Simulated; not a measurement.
# Ir2Nb2, r2SCAN: a self-consistent calculation at fixed positions

Program: an electronic-structure code (development build), plane waves with its own PAW datasets. The cell matches entry 1538113 of the Crystallography Open Database, at 1.041 times its volume per atom.

## Input

Lengths are in Å, energies in eV and positions fractional. Keys for the starting density, mixing and convergence are left out.

```yaml
crystal:
  lattice:
    - [4.08514039, 0.0, 0.0]
    - [0.0, 4.08514039, 0.0]
    - [0.0, 0.0, 3.91285712]
  atoms:
    - { symbol: Ir, position: [0.5, 0.5, 0.0] }
    - { symbol: Ir, position: [0.0, 0.0, 0.0] }
    - { symbol: Nb, position: [0.0, 0.5, 0.5] }
    - { symbol: Nb, position: [0.5, 0.0, 0.5] }
kpoints:
  mp_grid: { grid: [5, 5, 5], shift: [0.5, 0.5, 0.0] }
magnetization:
  spin_polarized: false
scf:
  occupations: { method: fermi_dirac, width: 0.0221 }
  lower_state_search: "off"
hamiltonian:
  pseudopotentials: { kind: paw }
  xc: r2scan
basis:
  ecutwfc: 500
```

## Result

- Free energy: -33027.0378 eV per cell, -8256.7594 eV per atom (its zero depends on the PAW datasets)
- Energy extrapolated to zero smearing: -33027.0340 eV per cell
- Valence electrons: 60
- k-points at the start of the run: 18
- Spin: not polarised

Electrons near each atom are the smooth valence density's integral over a sphere (radii in Å: Ir 1.40, Nb 1.40). The spheres may overlap, only waves up to 11 Å⁻¹ are summed, and the values aren't ionic charges.

| Atom | Electrons |
|---|---|
| Ir 1 | 16.11 |
| Ir 2 | 16.11 |
| Nb 3 | 11.42 |
| Nb 4 | 11.42 |

Long-wave Fourier components of the smooth valence density, as its integral over the cell times exp(-iG·r), in electrons:

| h k l | d, Å | Re | Im |
|---|---|---|---|
| 0 0 1 | 3.913 | 7.29 | 0.00 |
| 1 1 0 | 2.889 | 6.31 | 0.00 |
| 1 -1 0 | 2.889 | 6.31 | 0.00 |
| 1 1 1 | 2.324 | 24.0 | 0.00 |
| 1 1 -1 | 2.324 | 24.0 | 0.00 |
| 1 -1 1 | 2.324 | 24.0 | 0.00 |
| 1 -1 -1 | 2.324 | 24.0 | 0.00 |
| 0 2 0 | 2.043 | 19.3 | 0.00 |
| 2 0 0 | 2.043 | 19.3 | 0.00 |
| 0 0 2 | 1.956 | 17.9 | 0.00 |
| 0 2 1 | 1.811 | 3.31 | 0.00 |
| 0 2 -1 | 1.811 | 3.31 | 0.00 |
| 2 0 1 | 1.811 | 3.31 | 0.00 |
| 2 0 -1 | 1.811 | 3.31 | 0.00 |

This state isn't known to be the ground state.
